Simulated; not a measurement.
# Sb2Ag2Cl2, PBE: a self-consistent calculation at fixed positions

Program: an electronic-structure code (development build), plane waves with its own PAW datasets. The cell is a known structure type with other elements put in, at an estimated volume. It was generated, and needn't be a real material.

## Input

Lengths are in Å, energies in eV and positions fractional. Keys for the starting density, mixing and convergence are left out.

```yaml
crystal:
  lattice:
    - [4.673066, 0.0, 0.0]
    - [0.0, 4.673066, 0.0]
    - [0.0, 0.0, 7.28421]
  atoms:
    - { symbol: Sb, position: [0.25, 0.25, 0.7292] }
    - { symbol: Sb, position: [0.75, 0.75, 0.2708] }
    - { symbol: Ag, position: [0.75, 0.25, 0.0] }
    - { symbol: Ag, position: [0.25, 0.75, 0.0] }
    - { symbol: Cl, position: [0.25, 0.25, 0.333] }
    - { symbol: Cl, position: [0.75, 0.75, 0.667] }
kpoints:
  mp_grid: { grid: [4, 4, 3], shift: [0.0, 0.0, 0.0] }
magnetization:
  spin_polarized: false
scf:
  occupations: { method: fermi_dirac }
  lower_state_search: "off"
hamiltonian:
  pseudopotentials: { kind: paw }
  xc: pbe
basis:
  ecutwfc: 420
```

## Result

- Free energy: -30308.0685 eV per cell, -5051.3448 eV per atom (its zero depends on the PAW datasets)
- Energy extrapolated to zero smearing: -30307.9603 eV per cell
- Valence electrons: 82
- k-points at the start of the run: 12
- Spin: not polarised

Electrons near each atom are the smooth valence density's integral over a sphere (radii in Å: Sb 1.40, Ag 1.40, Cl 1.28). The spheres may overlap, only waves up to 11 Å⁻¹ are summed, and the values aren't ionic charges.

| Atom | Electrons |
|---|---|
| Sb 1 | 12.79 |
| Sb 2 | 12.79 |
| Ag 3 | 17.89 |
| Ag 4 | 17.89 |
| Cl 5 | 6.09 |
| Cl 6 | 6.09 |

Long-wave Fourier components of the smooth valence density, as its integral over the cell times exp(-iG·r), in electrons:

| h k l | d, Å | Re | Im |
|---|---|---|---|
| 0 0 1 | 7.284 | 25.5 | 0.00 |
| 0 1 1 | 3.933 | 12.8 | 0.00 |
| 0 1 -1 | 3.933 | -12.8 | 0.00 |
| 1 0 1 | 3.933 | 12.8 | 0.00 |
| 1 0 -1 | 3.933 | -12.8 | 0.00 |
| 0 0 2 | 3.642 | 4.48 | 0.00 |
| 1 1 0 | 3.304 | 0.07 | 0.00 |
| 1 -1 0 | 3.304 | -0.07 | 0.00 |
| 1 1 1 | 3.009 | 31.0 | 0.00 |
| 1 1 -1 | 3.009 | 31.0 | 0.00 |
| 1 -1 1 | 3.009 | -31.0 | 0.00 |
| 1 -1 -1 | 3.009 | -31.0 | 0.00 |
| 0 1 2 | 2.873 | 1.37 | 0.00 |
| 0 1 -2 | 2.873 | -1.37 | 0.00 |

This state isn't known to be the ground state.
